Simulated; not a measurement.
# MnSb, a composed functional: a self-consistent calculation at fixed positions

Program: an electronic-structure code (development build), plane waves with its own PAW datasets. The cell is a known structure type with other elements put in, at an estimated volume. It was generated, and needn't be a real material.

## Input

Lengths are in Å, energies in eV and positions fractional. Keys for the starting density, mixing and convergence are left out.

```yaml
crystal:
  lattice:
    - [0.0, 2.845756, 2.845756]
    - [2.845756, 0.0, 2.845756]
    - [2.845756, 2.845756, 0.0]
  atoms:
    - { symbol: Mn, position: [0.0, 0.0, 0.0] }
    - { symbol: Sb, position: [0.5, 0.5, 0.5] }
kpoints:
  mp_grid: { grid: [3, 3, 3], shift: [0, 0, 0] }
magnetization:
  spin_polarized: false
scf:
  occupations: { method: fermi_dirac, width: 0.0341 }
hamiltonian:
  pseudopotentials: { kind: paw }
  xc: { preset: r2scan0, exx: 0.312 }
basis:
  ecutwfc: 500
```

## Result

The hybrid ran on the mesh above. Its free energy and density were then corrected to a 6×6×6 mesh, by adding the change that an r2SCAN run showed between the two meshes.

- Free energy: -10395.9650 eV per cell, -5197.9825 eV per atom (its zero depends on the PAW datasets)
- Valence electrons: 30
- k-points at the start of the run: 4
- Spin: not polarised

Electrons near each atom are the smooth valence density's integral over a sphere (radii in Å: Mn 1.40, Sb 1.40). The spheres may overlap, only waves up to 11 Å⁻¹ are summed, and the values aren't ionic charges.

| Atom | Electrons |
|---|---|
| Mn 1 | 14.12 |
| Sb 2 | 13.06 |

Long-wave Fourier components of the smooth valence density, as its integral over the cell times exp(-iG·r), in electrons:

| h k l | d, Å | Re | Im |
|---|---|---|---|
| 0 0 1 | 3.286 | 1.47 | 0.00 |
| 0 1 0 | 3.286 | 1.47 | 0.00 |
| 1 0 0 | 3.286 | 1.47 | 0.00 |
| 1 1 1 | 3.286 | 1.47 | 0.00 |
| 0 1 1 | 2.846 | 18.4 | 0.00 |
| 1 0 1 | 2.846 | 18.4 | 0.00 |
| 1 1 0 | 2.846 | 18.4 | 0.00 |
| 1 2 1 | 2.012 | 13.6 | 0.00 |
| 2 1 1 | 2.012 | 13.6 | 0.00 |
| 0 1 -1 | 2.012 | 13.6 | 0.00 |
| 1 0 -1 | 2.012 | 13.6 | 0.00 |
| 1 1 2 | 2.012 | 13.6 | 0.00 |
| 1 -1 0 | 2.012 | 13.6 | 0.00 |
| 1 1 -1 | 1.716 | 1.56 | 0.00 |

A later search on this cell and these settings reached a state 506 meV per atom lower, so the state above isn't the ground state.
